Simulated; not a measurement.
# Zn6Cl4, B3LYP5: a self-consistent calculation at fixed positions

Program: an electronic-structure code (development build), plane waves with its own PAW datasets. The cell is a known structure type with other elements put in, at an estimated volume. It was generated, and needn't be a real material.

## Input

Lengths are in Å, energies in eV and positions fractional. Keys for the starting density, mixing and convergence are left out.

```yaml
crystal:
  lattice:
    - [6.108496, 0.0, 0.0]
    - [0.0, 6.108496, 0.0]
    - [0.0, 0.0, 6.108496]
  atoms:
    - { symbol: Zn, position: [0.0, 0.5, 0.5] }
    - { symbol: Zn, position: [0.0, 0.5, 0.0] }
    - { symbol: Zn, position: [0.5, 0.0, 0.5] }
    - { symbol: Zn, position: [0.0, 0.0, 0.5] }
    - { symbol: Zn, position: [0.5, 0.0, 0.0] }
    - { symbol: Zn, position: [0.5, 0.5, 0.0] }
    - { symbol: Cl, position: [0.25, 0.25, 0.25] }
    - { symbol: Cl, position: [0.25, 0.75, 0.75] }
    - { symbol: Cl, position: [0.75, 0.75, 0.25] }
    - { symbol: Cl, position: [0.75, 0.25, 0.75] }
kpoints:
  mp_grid: { grid: [2, 2, 2], shift: [0, 0, 0] }
magnetization:
  spin_polarized: false
scf:
  occupations: { method: fermi_dirac }
hamiltonian:
  pseudopotentials: { kind: paw }
  xc: b3lyp5
basis:
  ecutwfc: 420
```

## Result

The hybrid ran on the mesh above. Its free energy and density were then corrected to a 3×3×3 mesh, by adding the change that a BLYP run showed between the two meshes.

- Free energy: -24273.0839 eV per cell, -2427.3084 eV per atom (its zero depends on the PAW datasets)
- Valence electrons: 100
- k-points at the start of the run: 4
- Spin: not polarised

Electrons near each atom are the smooth valence density's integral over a sphere (radii in Å: Zn 1.40, Cl 1.28). The spheres may overlap, only waves up to 11 Å⁻¹ are summed, and the values aren't ionic charges.

| Atom | Electrons |
|---|---|
| Zn 1 | 11.00 |
| Zn 2 | 11.00 |
| Zn 3 | 11.00 |
| Zn 4 | 11.00 |
| Zn 5 | 11.00 |
| Zn 6 | 11.00 |
| Cl 7 | 6.22 |
| Cl 8 | 6.22 |
| Cl 9 | 6.22 |
| Cl 10 | 6.22 |

Long-wave Fourier components of the smooth valence density, as its integral over the cell times exp(-iG·r), in electrons:

| h k l | d, Å | Re | Im |
|---|---|---|---|
| 0 1 1 | 4.319 | -19.7 | 0.00 |
| 0 1 -1 | 4.319 | -19.7 | 0.00 |
| 1 0 1 | 4.319 | -19.7 | 0.00 |
| 1 0 -1 | 4.319 | -19.7 | 0.00 |
| 1 1 0 | 4.319 | -19.7 | 0.00 |
| 1 -1 0 | 4.319 | -19.7 | 0.00 |
| 1 1 1 | 3.527 | 0.00 | 17.0 |
| 1 1 -1 | 3.527 | 0.00 | -17.0 |
| 1 -1 1 | 3.527 | 0.00 | -17.0 |
| 1 -1 -1 | 3.527 | 0.00 | 17.0 |
| 0 0 2 | 3.054 | 36.9 | 0.00 |
| 0 2 0 | 3.054 | 36.9 | 0.00 |
| 2 0 0 | 3.054 | 36.9 | 0.00 |
| 1 1 2 | 2.494 | -15.1 | 0.00 |

This state isn't known to be the ground state.
